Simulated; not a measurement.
# F8Cs2As2Br, a composed functional: a self-consistent calculation at fixed positions

Program: an electronic-structure code (development build), plane waves with its own PAW datasets. The cell is a crystal's, with a point defect. It was generated, and needn't be a real material.

## Input

Lengths are in Å, energies in eV and positions fractional. Keys for the starting density, mixing and convergence are left out.

```yaml
crystal:
  lattice:
    - [6.709257, -0.072375, -0.049204]
    - [-0.053457, 5.034783, 0.025844]
    - [-3.283145, 0.076571, 8.159714]
  atoms:
    - { symbol: F, position: [0.546308, 0.948403, 0.701767] }
    - { symbol: F, position: [0.45744, 0.452067, 0.29489] }
    - { symbol: Cs, position: [0.106504, 0.795994, 0.78775] }
    - { symbol: Cs, position: [0.909778, 0.292964, 0.222715] }
    - { symbol: F, position: [0.495154, 0.367235, 0.873577] }
    - { symbol: F, position: [0.501339, 0.878405, 0.130786] }
    - { symbol: As, position: [0.533851, 0.295998, 0.693597] }
    - { symbol: As, position: [0.454165, 0.797885, 0.316362] }
    - { symbol: F, position: [0.84014, 0.314068, 0.83999] }
    - { symbol: F, position: [0.176866, 0.810338, 0.177162] }
    - { symbol: F, position: [0.241446, 0.290332, 0.589558] }
    - { symbol: F, position: [0.763798, 0.784215, 0.4146] }
    - { symbol: Br, position: [0.34612, 0.332308, 0.08989] }
kpoints:
  mp_grid: { grid: [3, 4, 3], shift: [0.0, 0.5, 0.0] }
magnetization:
  spin_polarized: false
scf:
  occupations: { method: fermi_dirac }
  lower_state_search: "off"
hamiltonian:
  pseudopotentials: { kind: paw }
  xc: { exchange: r2scan, correlation: pbesol }
basis:
  ecutwfc: 500
```

## Result

- Free energy: -30423.6913 eV per cell, -2340.2839 eV per atom (its zero depends on the PAW datasets)
- Energy extrapolated to zero smearing: -30423.6356 eV per cell
- Valence electrons: 111
- k-points at the start of the run: 18
- Spin: not polarised

Electrons near each atom are the smooth valence density's integral over a sphere (radii in Å: F 0.96, Cs 1.40, As 1.40, Br 1.40). The spheres may overlap, only waves up to 11 Å⁻¹ are summed, and the values aren't ionic charges.

| Atom | Electrons |
|---|---|
| F 1 | 6.79 |
| F 2 | 6.91 |
| Cs 3 | 6.69 |
| Cs 4 | 6.69 |
| F 5 | 6.81 |
| F 6 | 6.78 |
| As 7 | 15.33 |
| As 8 | 15.24 |
| F 9 | 6.74 |
| F 10 | 6.80 |
| F 11 | 6.79 |
| F 12 | 6.75 |
| Br 13 | 6.59 |

Long-wave Fourier components of the smooth valence density, as its integral over the cell times exp(-iG·r), in electrons:

| h k l | d, Å | Re | Im |
|---|---|---|---|
| 0 0 1 | 8.135 | -1.56 | -3.36 |
| 1 0 0 | 6.205 | -36.3 | -6.47 |
| 1 0 -1 | 6.198 | 13.5 | -4.89 |
| 0 1 0 | 5.034 | -2.31 | -4.56 |
| 0 1 1 | 4.300 | 26.3 | -8.08 |
| 0 1 -1 | 4.261 | -30.7 | -1.45 |
| 1 0 1 | 4.221 | -2.57 | -1.97 |
| 1 0 -2 | 4.214 | 30.4 | -2.87 |
| 0 0 2 | 4.068 | -34.5 | -2.08 |
| 1 -1 -1 | 3.954 | -34.1 | -5.87 |
| 1 -1 0 | 3.940 | -3.75 | -1.14 |
| 1 1 0 | 3.879 | 4.63 | 2.33 |
| 1 1 -1 | 3.863 | 34.8 | -2.69 |
| 2 0 -1 | 3.354 | -10.9 | 0.73 |

This state isn't known to be the ground state.
